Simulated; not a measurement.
# PRb2Cl4O2, r2SCAN: a self-consistent calculation at fixed positions

Program: an electronic-structure code (development build), plane waves with its own PAW datasets. The cell is a known structure type with other elements put in, at an estimated volume. It was generated, and needn't be a real material.

## Input

Lengths are in Å, energies in eV and positions fractional. Keys for the starting density, mixing and convergence are left out.

```yaml
crystal:
  lattice:
    - [5.588495, 3.698825, 0.0]
    - [5.588495, -3.698825, 0.0]
    - [0.467071, 0.0, -5.382983]
  atoms:
    - { symbol: P, position: [0.5, 0.5, 0.5] }
    - { symbol: Rb, position: [0.84529, 0.84529, 0.79081] }
    - { symbol: Rb, position: [0.15471, 0.15471, 0.20919] }
    - { symbol: Cl, position: [0.86646, 0.35472, 0.72418] }
    - { symbol: Cl, position: [0.64528, 0.13354, 0.27582] }
    - { symbol: Cl, position: [0.13354, 0.64528, 0.27582] }
    - { symbol: Cl, position: [0.35472, 0.86646, 0.72418] }
    - { symbol: O, position: [0.3844, 0.3844, 0.7323] }
    - { symbol: O, position: [0.6156, 0.6156, 0.2677] }
kpoints:
  mp_grid: { grid: [3, 3, 4], shift: [0.0, 0.0, 0.0] }
magnetization:
  spin_polarized: false
scf:
  occupations: { method: fermi_dirac }
  lower_state_search: "off"
hamiltonian:
  pseudopotentials: { kind: paw }
  xc: r2scan
basis:
  ecutwfc: 500
```

## Result

- Free energy: -12791.7738 eV per cell, -1421.3082 eV per atom (its zero depends on the PAW datasets)
- Energy extrapolated to zero smearing: -12791.6380 eV per cell
- Valence electrons: 63
- k-points at the start of the run: 14
- Spin: not polarised

Electrons near each atom are the smooth valence density's integral over a sphere (radii in Å: P 1.39, Rb 1.40, Cl 1.28, O 0.95). The spheres may overlap, only waves up to 11 Å⁻¹ are summed, and the values aren't ionic charges.

| Atom | Electrons |
|---|---|
| P 1 | 5.10 |
| Rb 2 | 7.46 |
| Rb 3 | 7.46 |
| Cl 4 | 6.12 |
| Cl 5 | 6.12 |
| Cl 6 | 6.12 |
| Cl 7 | 6.12 |
| O 8 | 5.51 |
| O 9 | 5.51 |

Long-wave Fourier components of the smooth valence density, as its integral over the cell times exp(-iG·r), in electrons:

| h k l | d, Å | Re | Im |
|---|---|---|---|
| 0 1 0 | 6.162 | -3.34 | 0.00 |
| 1 0 0 | 6.162 | -3.34 | 0.00 |
| 1 1 0 | 5.568 | 3.86 | 0.00 |
| 0 0 1 | 5.383 | -4.78 | 0.00 |
| 0 1 1 | 4.154 | 2.92 | 0.00 |
| 1 0 1 | 4.154 | 2.92 | 0.00 |
| 1 1 1 | 4.049 | -5.62 | 0.00 |
| 0 1 -1 | 3.961 | 6.32 | 0.00 |
| 1 0 -1 | 3.961 | 6.32 | 0.00 |
| 1 1 -1 | 3.713 | -1.68 | 0.00 |
| 1 -1 0 | 3.699 | 4.57 | 0.00 |
| 1 2 0 | 3.317 | -5.79 | 0.00 |
| 2 1 0 | 3.317 | -5.79 | 0.00 |
| 0 2 0 | 3.081 | -3.13 | 0.00 |

This state isn't known to be the ground state.
